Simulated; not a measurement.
# I2Ag2, r2SCAN: a self-consistent calculation at fixed positions

Program: an electronic-structure code (development build), plane waves with its own PAW datasets. The cell matches entry 1509387 of the Crystallography Open Database, at 1.000 times its volume per atom.

## Input

Lengths are in Å, energies in eV and positions fractional. Keys for the starting density, mixing and convergence are left out.

```yaml
crystal:
  lattice:
    - [4.57944892, 0.0, 0.0]
    - [0.0, 4.57944892, 0.0]
    - [0.0, 0.0, 5.99927806]
  atoms:
    - { symbol: I, position: [0.5, 0.0, 0.3] }
    - { symbol: I, position: [0.0, 0.5, 0.7] }
    - { symbol: Ag, position: [0.0, 0.0, 0.0] }
    - { symbol: Ag, position: [0.5, 0.5, 0.0] }
kpoints:
  mp_grid: { grid: [4, 4, 3], shift: [0.5, 0.5, 0.5] }
magnetization:
  spin_polarized: false
scf:
  occupations: { method: fermi_dirac, width: 0.0621 }
  lower_state_search: "off"
hamiltonian:
  pseudopotentials: { kind: paw }
  xc: r2scan
basis:
  ecutwfc: 500
```

## Result

- Free energy: -30265.1189 eV per cell, -7566.2797 eV per atom (its zero depends on the PAW datasets)
- Energy extrapolated to zero smearing: -30265.1189 eV per cell
- Valence electrons: 72
- k-points at the start of the run: 6
- Spin: not polarised

Electrons near each atom are the smooth valence density's integral over a sphere (radii in Å: I 1.40, Ag 1.40). The spheres may overlap, only waves up to 11 Å⁻¹ are summed, and the values aren't ionic charges.

| Atom | Electrons |
|---|---|
| I 1 | 15.09 |
| I 2 | 15.09 |
| Ag 3 | 17.95 |
| Ag 4 | 17.95 |

Long-wave Fourier components of the smooth valence density, as the integral over the cell of the density times exp(-iG·r), in electrons:

| h k l | d, Å | Re | Im |
|---|---|---|---|
| 0 0 1 | 5.999 | 24.8 | 0.00 |
| 0 1 1 | 3.640 | 0.00 | -22.3 |
| 0 1 -1 | 3.640 | 0.00 | 22.3 |
| 1 0 1 | 3.640 | 0.00 | 22.3 |
| 1 0 -1 | 3.640 | 0.00 | -22.3 |
| 1 1 0 | 3.238 | 5.16 | 0.00 |
| 1 -1 0 | 3.238 | 5.16 | 0.00 |
| 0 0 2 | 3.000 | 8.93 | 0.00 |
| 1 1 1 | 2.850 | 30.3 | 0.00 |
| 1 1 -1 | 2.850 | 30.3 | 0.00 |
| 1 -1 1 | 2.850 | 30.3 | 0.00 |
| 1 -1 -1 | 2.850 | 30.3 | 0.00 |
| 0 1 2 | 2.509 | 0.00 | 9.92 |
| 0 1 -2 | 2.509 | 0.00 | -9.92 |

This state isn't known to be the ground state.
